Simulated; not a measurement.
# Se8Hg2Y4, PBE: a self-consistent calculation at fixed positions

Program: an electronic-structure code (development build), plane waves with its own PAW datasets. The cell is a slab in vacuum. It was generated, and needn't be a real material.

## Input

Lengths are in Å, energies in eV and positions fractional. Keys for the starting density, mixing and convergence are left out.

```yaml
crystal:
  lattice:
    - [5.841952, 0.0, 0.0]
    - [2.680949, -6.657428, 0.0]
    - [0.0, 0.0, 18.934895]
  atoms:
    - { symbol: Se, position: [0.306293, 0.991044, 0.174122] }
    - { symbol: Se, position: [0.049037, 0.357218, 0.469341] }
    - { symbol: Se, position: [0.533602, 0.422734, 0.088357] }
    - { symbol: Se, position: [0.309841, 0.778863, 0.367217] }
    - { symbol: Se, position: [0.922417, 0.759349, 0.026239] }
    - { symbol: Se, position: [0.702035, 0.123883, 0.306487] }
    - { symbol: Se, position: [0.016855, 0.605174, 0.24924] }
    - { symbol: Se, position: [0.762626, 0.01929, 0.519493] }
    - { symbol: Hg, position: [0.965329, 0.104906, 0.063052] }
    - { symbol: Hg, position: [0.78696, 0.461397, 0.351175] }
    - { symbol: "Y", position: [0.689456, 0.657671, 0.15503] }
    - { symbol: "Y", position: [0.485973, 0.057799, 0.41393] }
    - { symbol: "Y", position: [0.384515, 0.304013, 0.202368] }
    - { symbol: "Y", position: [0.187757, 0.669991, 0.477816] }
kpoints:
  mp_grid: { grid: [4, 3, 1], shift: [0.0, 0.5, 0.0] }
magnetization:
  spin_polarized: false
scf:
  occupations: { method: fermi_dirac }
  lower_state_search: "off"
hamiltonian:
  pseudopotentials: { kind: paw }
  xc: pbe
basis:
  ecutwfc: 420
```

## Result

- Free energy: -86785.6704 eV per cell, -6198.9765 eV per atom (its zero depends on the PAW datasets)
- Energy extrapolated to zero smearing: -86785.6492 eV per cell
- Valence electrons: 212
- k-points at the start of the run: 7
- Spin: not polarised

Electrons near each atom are the smooth valence density's integral over a sphere (radii in Å: Se 1.40, Hg 1.40, Y 1.40). The spheres may overlap, only waves up to 11 Å⁻¹ are summed, and the values aren't ionic charges.

| Atom | Electrons |
|---|---|
| Se 1 | 15.18 |
| Se 2 | 15.06 |
| Se 3 | 15.14 |
| Se 4 | 15.17 |
| Se 5 | 14.81 |
| Se 6 | 15.14 |
| Se 7 | 15.20 |
| Se 8 | 15.05 |
| Hg 9 | 18.45 |
| Hg 10 | 18.49 |
| Y 11 | 9.06 |
| Y 12 | 9.05 |
| Y 13 | 9.14 |
| Y 14 | 8.95 |

Long-wave Fourier components of the smooth valence density, as its integral over the cell times exp(-iG·r), in electrons:

| h k l | d, Å | Re | Im |
|---|---|---|---|
| 0 0 1 | 18.935 | -15.0 | -118 |
| 0 0 2 | 9.467 | 23.1 | -2.68 |
| 0 1 0 | 6.657 | 2.74 | -3.05 |
| 0 0 3 | 6.312 | -4.40 | -40.3 |
| 0 1 1 | 6.280 | -0.30 | 14.0 |
| 0 1 -1 | 6.280 | 4.60 | -3.27 |
| 0 1 2 | 5.446 | 8.85 | -13.1 |
| 0 1 -2 | 5.446 | 19.2 | 11.1 |
| 1 0 0 | 5.419 | 19.2 | 19.2 |
| 1 1 0 | 5.277 | 7.54 | 9.41 |
| 1 0 1 | 5.210 | 6.08 | 4.89 |
| 1 0 -1 | 5.210 | -1.83 | -2.06 |
| 1 1 1 | 5.083 | 6.75 | -2.54 |
| 1 1 -1 | 5.083 | 21.9 | -1.23 |

This state isn't known to be the ground state.
